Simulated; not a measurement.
# B15P16, r2SCAN: a self-consistent calculation at fixed positions

Program: an electronic-structure code (development build), plane waves with its own PAW datasets. The cell is a crystal's, with a point defect. It was generated, and needn't be a real material.

## Input

Lengths are in Å, energies in eV and positions fractional. Keys for the starting density, mixing and convergence are left out.

```yaml
crystal:
  lattice:
    - [-4.51435788, 4.51435788, 4.51435788]
    - [4.51435788, -4.51435788, 4.51435788]
    - [4.51435788, 4.51435788, -4.51435788]
  atoms:
    - { symbol: B, position: [0.0, 0.25, 0.75] }
    - { symbol: B, position: [0.0, 0.5, 0.5] }
    - { symbol: B, position: [0.0, 0.75, 0.25] }
    - { symbol: B, position: [0.25, 0.0, 0.75] }
    - { symbol: B, position: [0.25, 0.25, 0.5] }
    - { symbol: B, position: [0.25, 0.5, 0.25] }
    - { symbol: B, position: [0.25, 0.75, 0.0] }
    - { symbol: B, position: [0.5, 0.0, 0.5] }
    - { symbol: B, position: [0.5, 0.25, 0.25] }
    - { symbol: B, position: [0.5, 0.5, 0.0] }
    - { symbol: B, position: [0.5, 0.75, 0.75] }
    - { symbol: B, position: [0.75, 0.0, 0.25] }
    - { symbol: B, position: [0.75, 0.25, 0.0] }
    - { symbol: B, position: [0.75, 0.5, 0.75] }
    - { symbol: B, position: [0.75, 0.75, 0.5] }
    - { symbol: P, position: [0.25, 0.25, 0.25], spin: 0.5 }
    - { symbol: P, position: [0.25, 0.5, 0.0] }
    - { symbol: P, position: [0.25, 0.75, 0.75] }
    - { symbol: P, position: [0.25, 0.0, 0.5] }
    - { symbol: P, position: [0.5, 0.25, 0.0] }
    - { symbol: P, position: [0.5, 0.5, 0.75] }
    - { symbol: P, position: [0.5, 0.75, 0.5] }
    - { symbol: P, position: [0.5, 0.0, 0.25] }
    - { symbol: P, position: [0.75, 0.25, 0.75] }
    - { symbol: P, position: [0.75, 0.5, 0.5] }
    - { symbol: P, position: [0.75, 0.75, 0.25] }
    - { symbol: P, position: [0.75, 0.0, 0.0], spin: 0.5 }
    - { symbol: P, position: [0.0, 0.25, 0.5] }
    - { symbol: P, position: [0.0, 0.5, 0.25] }
    - { symbol: P, position: [0.0, 0.75, 0.0], spin: 0.5 }
    - { symbol: P, position: [0.0, 0.0, 0.75], spin: 0.5 }
kpoints:
  mp_grid: { grid: [3, 3, 3], shift: [0.5, 0.5, 0.5] }
magnetization:
  spin_polarized: true
scf:
  occupations: { method: fermi_dirac, width: 0.015 }
hamiltonian:
  pseudopotentials: { kind: paw }
  xc: r2scan
basis:
  ecutwfc: 500
total_charge: -1
```

## Result

- Free energy: -14496.5833 eV per cell, -467.6317 eV per atom (its zero depends on the PAW datasets)
- Energy extrapolated to zero smearing: -14496.5798 eV per cell
- Valence electrons: 126
- k-points at the start of the run: 4
- Spin: collinear
- Total spin moment of the cell: about 1.4 μB

Electrons near each atom are the smooth valence density's integral over a sphere (radii in Å: B 1.15, P 1.39). The spheres may overlap, only waves up to 11 Å⁻¹ are summed, and the values aren't ionic charges. The spin moments are the program's own, from other spheres that don't overlap.

| Atom | Electrons | Spin moment, μB |
|---|---|---|
| B 1 | 3.35 | 0.01 |
| B 2 | 3.37 | 0.01 |
| B 3 | 3.35 | 0.01 |
| B 4 | 3.35 | 0.01 |
| B 5 | 3.35 | 0.01 |
| B 6 | 3.35 | 0.01 |
| B 7 | 3.35 | 0.01 |
| B 8 | 3.37 | 0.01 |
| B 9 | 3.35 | 0.01 |
| B 10 | 3.37 | 0.01 |
| B 11 | 3.35 | 0.01 |
| B 12 | 3.35 | 0.01 |
| B 13 | 3.35 | 0.01 |
| B 14 | 3.35 | 0.01 |
| B 15 | 3.35 | 0.01 |
| P 16 | 5.00 | 0.09 |
| P 17 | 5.28 | 0.01 |
| P 18 | 5.28 | 0.01 |
| P 19 | 5.28 | 0.01 |
| P 20 | 5.28 | 0.01 |
| P 21 | 5.28 | 0.01 |
| P 22 | 5.28 | 0.01 |
| P 23 | 5.28 | 0.01 |
| P 24 | 5.28 | 0.01 |
| P 25 | 5.28 | 0.01 |
| P 26 | 5.28 | 0.01 |
| P 27 | 5.00 | 0.09 |
| P 28 | 5.28 | 0.01 |
| P 29 | 5.28 | 0.01 |
| P 30 | 5.00 | 0.09 |
| P 31 | 5.00 | 0.09 |

Long-wave Fourier components of the smooth valence density, as its integral over the cell times exp(-iG·r), in electrons:

| h k l | d, Å | Re | Im |
|---|---|---|---|
| 0 0 1 | 6.384 | -2.40 | 0.00 |
| 0 1 0 | 6.384 | -2.40 | 0.00 |
| 0 1 -1 | 6.384 | -2.40 | 0.00 |
| 1 0 0 | 6.384 | -2.40 | 0.00 |
| 1 0 -1 | 6.384 | -2.40 | 0.00 |
| 1 -1 0 | 6.384 | -2.40 | 0.00 |
| 1 1 -1 | 4.514 | -2.09 | 0.00 |
| 1 -1 1 | 4.514 | -2.09 | 0.00 |
| 1 -1 -1 | 4.514 | -2.09 | 0.00 |
| 0 1 1 | 3.686 | -1.74 | 0.07 |
| 0 1 -2 | 3.686 | -1.74 | 0.07 |
| 1 0 1 | 3.686 | -1.74 | 0.07 |
| 1 0 -2 | 3.686 | -1.74 | 0.07 |
| 1 -2 0 | 3.686 | -1.74 | 0.07 |

This state isn't known to be the ground state.
